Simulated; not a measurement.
# Cu3Ru3As3, r2SCAN: a self-consistent calculation at fixed positions

Program: an electronic-structure code (development build), plane waves with its own PAW datasets. The cell is a known structure type with other elements put in, at an estimated volume. It was generated, and needn't be a real material.

## Input

Lengths are in Å, energies in eV and positions fractional. Keys for the starting density, mixing and convergence are left out.

```yaml
crystal:
  lattice:
    - [6.457607, 0.0, 0.0]
    - [-3.228803, 5.592453, 0.0]
    - [0.0, 0.0, 3.581888]
  atoms:
    - { symbol: Cu, position: [0.594, 0.0, 0.5] }
    - { symbol: Cu, position: [0.406, 0.406, 0.5] }
    - { symbol: Cu, position: [0.0, 0.594, 0.5] }
    - { symbol: Ru, position: [0.257, 0.0, 0.0] }
    - { symbol: Ru, position: [0.743, 0.743, 0.0] }
    - { symbol: Ru, position: [0.0, 0.257, 0.0] }
    - { symbol: As, position: [0.0, 0.0, 0.5] }
    - { symbol: As, position: [0.3333, 0.6667, 0.0] }
    - { symbol: As, position: [0.6667, 0.3333, 0.0] }
kpoints:
  mp_grid: { grid: [3, 3, 5], shift: [0.0, 0.0, 0.5] }
magnetization:
  spin_polarized: false
scf:
  occupations: { method: fermi_dirac }
  lower_state_search: "off"
hamiltonian:
  pseudopotentials: { kind: paw }
  xc: r2scan
basis:
  ecutwfc: 500
```

## Result

- Free energy: -52160.0777 eV per cell, -5795.5642 eV per atom (its zero depends on the PAW datasets)
- Energy extrapolated to zero smearing: -52160.0408 eV per cell
- Valence electrons: 150
- k-points at the start of the run: 12
- Spin: not polarised

Electrons near each atom are the smooth valence density's integral over a sphere (radii in Å: Cu 1.40, Ru 1.40, As 1.40). The spheres may overlap, only waves up to 11 Å⁻¹ are summed, and the values aren't ionic charges.

| Atom | Electrons |
|---|---|
| Cu 1 | 18.52 |
| Cu 2 | 18.52 |
| Cu 3 | 18.52 |
| Ru 4 | 15.37 |
| Ru 5 | 15.37 |
| Ru 6 | 15.37 |
| As 7 | 14.83 |
| As 8 | 14.47 |
| As 9 | 14.47 |

Long-wave Fourier components of the smooth valence density, as its integral over the cell times exp(-iG·r), in electrons:

| h k l | d, Å | Re | Im |
|---|---|---|---|
| 0 1 0 | 5.593 | 0.98 | 0.00 |
| 1 0 0 | 5.593 | 0.98 | 0.00 |
| 1 -1 0 | 5.593 | 0.96 | 0.00 |
| 0 0 1 | 3.582 | -2.28 | 0.00 |
| 1 1 0 | 3.229 | 0.96 | 9.08 |
| 1 -2 0 | 3.229 | 0.96 | 9.08 |
| 2 -1 0 | 3.229 | 0.96 | -9.08 |
| 0 1 1 | 3.016 | -1.61 | 0.00 |
| 0 1 -1 | 3.016 | -1.61 | 0.00 |
| 1 0 1 | 3.016 | -1.61 | 0.00 |
| 1 0 -1 | 3.016 | -1.61 | 0.00 |
| 1 -1 1 | 3.016 | -1.62 | 0.00 |
| 1 -1 -1 | 3.016 | -1.62 | 0.00 |
| 0 2 0 | 2.796 | 15.9 | 0.00 |

This state isn't known to be the ground state.
